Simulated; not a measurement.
# Nb3P4S4, PBE: a self-consistent calculation at fixed positions

Program: an electronic-structure code (development build), plane waves with its own PAW datasets. The cell is a crystal's, with a point defect. It was generated, and needn't be a real material.

## Input

Lengths are in Å, energies in eV and positions fractional. Keys for the starting density, mixing and convergence are left out.

```yaml
crystal:
  lattice:
    - [3.53397, -0.058322, 4.779625]
    - [3.583844, 0.008436, -4.815915]
    - [1.748827, 6.004246, -2.449919]
  atoms:
    - { symbol: Nb, position: [0.739063, 0.145695, 0.225246] }
    - { symbol: Nb, position: [0.736289, 0.389031, 0.747002] }
    - { symbol: Nb, position: [0.239618, 0.873898, 0.742993] }
    - { symbol: P, position: [0.37843, 0.139403, 0.979665] }
    - { symbol: P, position: [0.866585, 0.638412, 0.986325] }
    - { symbol: P, position: [0.131549, 0.364872, 0.006093] }
    - { symbol: P, position: [0.620413, 0.864174, 0.006873] }
    - { symbol: S, position: [0.484504, 0.297442, 0.424458] }
    - { symbol: S, position: [0.004288, 0.784776, 0.408043] }
    - { symbol: S, position: [0.989786, 0.207241, 0.572336] }
    - { symbol: S, position: [0.505685, 0.717991, 0.566537] }
kpoints:
  mp_grid: { grid: [3, 4, 3], shift: [0.0, 0.5, 0.5] }
magnetization:
  spin_polarized: false
scf:
  occupations: { method: fermi_dirac }
  lower_state_search: "off"
hamiltonian:
  pseudopotentials: { kind: paw }
  xc: pbe
basis:
  ecutwfc: 420
```

## Result

- Free energy: -20293.3573 eV per cell, -1844.8507 eV per atom (its zero depends on the PAW datasets)
- Energy extrapolated to zero smearing: -20293.2615 eV per cell
- Valence electrons: 83
- k-points at the start of the run: 18
- Spin: not polarised

Electrons near each atom are the smooth valence density's integral over a sphere (radii in Å: Nb 1.40, P 1.39, S 1.32). The spheres may overlap, only waves up to 11 Å⁻¹ are summed, and the values aren't ionic charges.

| Atom | Electrons |
|---|---|
| Nb 1 | 11.32 |
| Nb 2 | 11.38 |
| Nb 3 | 11.22 |
| P 4 | 4.76 |
| P 5 | 4.64 |
| P 6 | 4.53 |
| P 7 | 4.57 |
| S 8 | 5.23 |
| S 9 | 5.18 |
| S 10 | 5.21 |
| S 11 | 5.25 |

Long-wave Fourier components of the smooth valence density, as its integral over the cell times exp(-iG·r), in electrons:

| h k l | d, Å | Re | Im |
|---|---|---|---|
| 0 0 1 | 5.999 | -0.95 | 10.6 |
| 1 0 0 | 5.688 | -1.31 | 10.4 |
| 0 1 0 | 5.188 | 5.38 | -7.17 |
| 0 1 1 | 5.175 | -7.03 | -7.87 |
| 1 -1 -1 | 4.476 | -17.0 | 4.91 |
| 1 -1 0 | 4.433 | -14.2 | -9.16 |
| 1 0 -1 | 4.169 | -8.56 | 1.66 |
| 1 0 1 | 4.087 | 8.13 | 1.82 |
| 1 1 0 | 3.425 | 11.1 | -5.16 |
| 1 1 1 | 3.398 | 10.2 | 6.46 |
| 0 1 -1 | 3.287 | 6.46 | 3.58 |
| 0 1 2 | 3.277 | -5.75 | 2.81 |
| 1 -1 -2 | 3.093 | 5.90 | 5.31 |
| 1 -1 1 | 3.051 | 7.65 | -2.44 |

This state isn't known to be the ground state.
